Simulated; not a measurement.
# Cl8Ag2Au2, r2SCAN: a self-consistent calculation at fixed positions

Program: an electronic-structure code (development build), plane waves with its own PAW datasets. The cell matches entry 7209314 of the Crystallography Open Database, at 0.988 times its volume per atom.

## Input

Lengths are in Å, energies in eV and positions fractional. Keys for the starting density, mixing and convergence are left out.

```yaml
crystal:
  lattice:
    - [0.0, 4.084988, 0.0]
    - [3.061978, -2.042494, 5.484532]
    - [10.109394, 2.042494, -5.484532]
  atoms:
    - { symbol: Cl, position: [0.3042, 0.1299, 0.1467] }
    - { symbol: Cl, position: [0.821, 0.3701, 0.3533] }
    - { symbol: Cl, position: [0.6958, 0.8701, 0.8533] }
    - { symbol: Cl, position: [0.179, 0.6299, 0.6467] }
    - { symbol: Cl, position: [0.2339, 0.3246, 0.9112] }
    - { symbol: Cl, position: [0.3205, 0.1754, 0.5888] }
    - { symbol: Cl, position: [0.7661, 0.6754, 0.0888] }
    - { symbol: Cl, position: [0.6795, 0.8246, 0.4112] }
    - { symbol: Ag, position: [0.7415, 0.25, 0.75] }
    - { symbol: Ag, position: [0.2585, 0.75, 0.25] }
    - { symbol: Au, position: [0.0, 0.0, 0.0] }
    - { symbol: Au, position: [0.5, 0.5, 0.5] }
kpoints:
  mp_grid: { grid: [5, 3, 2], shift: [0.0, 0.5, 0.0] }
magnetization:
  spin_polarized: false
scf:
  occupations: { method: fermi_dirac }
  lower_state_search: "off"
hamiltonian:
  pseudopotentials: { kind: paw }
  xc: r2scan
basis:
  ecutwfc: 500
```

## Result

- Free energy: -50209.4167 eV per cell, -4184.1181 eV per atom (its zero depends on the PAW datasets)
- Energy extrapolated to zero smearing: -50209.4152 eV per cell
- Valence electrons: 132
- k-points at the start of the run: 16
- Spin: not polarised

Electrons near each atom are the smooth valence density's integral over a sphere (radii in Å: Cl 1.28, Ag 1.40, Au 1.40). The spheres may overlap, only waves up to 11 Å⁻¹ are summed, and the values aren't ionic charges.

| Atom | Electrons |
|---|---|
| Cl 1 | 6.24 |
| Cl 2 | 6.24 |
| Cl 3 | 6.24 |
| Cl 4 | 6.24 |
| Cl 5 | 6.25 |
| Cl 6 | 6.25 |
| Cl 7 | 6.25 |
| Cl 8 | 6.25 |
| Ag 9 | 17.85 |
| Ag 10 | 17.85 |
| Au 11 | 18.08 |
| Au 12 | 18.08 |

Long-wave Fourier components of the smooth valence density, as its integral over the cell times exp(-iG·r), in electrons:

| h k l | d, Å | Re | Im |
|---|---|---|---|
| 0 0 2 | 5.750 | 3.08 | 0.00 |
| 0 1 1 | 5.541 | 63.6 | 0.00 |
| 0 1 -1 | 5.484 | 2.11 | 0.00 |
| 1 0 1 | 3.833 | 7.04 | 0.00 |
| 1 -1 0 | 3.833 | 7.04 | 0.00 |
| 1 0 0 | 3.828 | -3.61 | 0.00 |
| 1 -1 1 | 3.828 | 3.61 | 0.00 |
| 1 0 2 | 3.470 | -14.0 | 0.00 |
| 1 -1 -1 | 3.470 | 14.0 | 0.00 |
| 1 0 -1 | 3.460 | 45.3 | 0.00 |
| 1 -1 2 | 3.460 | 45.3 | 0.00 |
| 0 1 3 | 3.290 | -1.90 | 0.00 |
| 0 1 -3 | 3.255 | 32.7 | 0.00 |
| 0 2 0 | 3.140 | -11.8 | 0.00 |

This state isn't known to be the ground state.
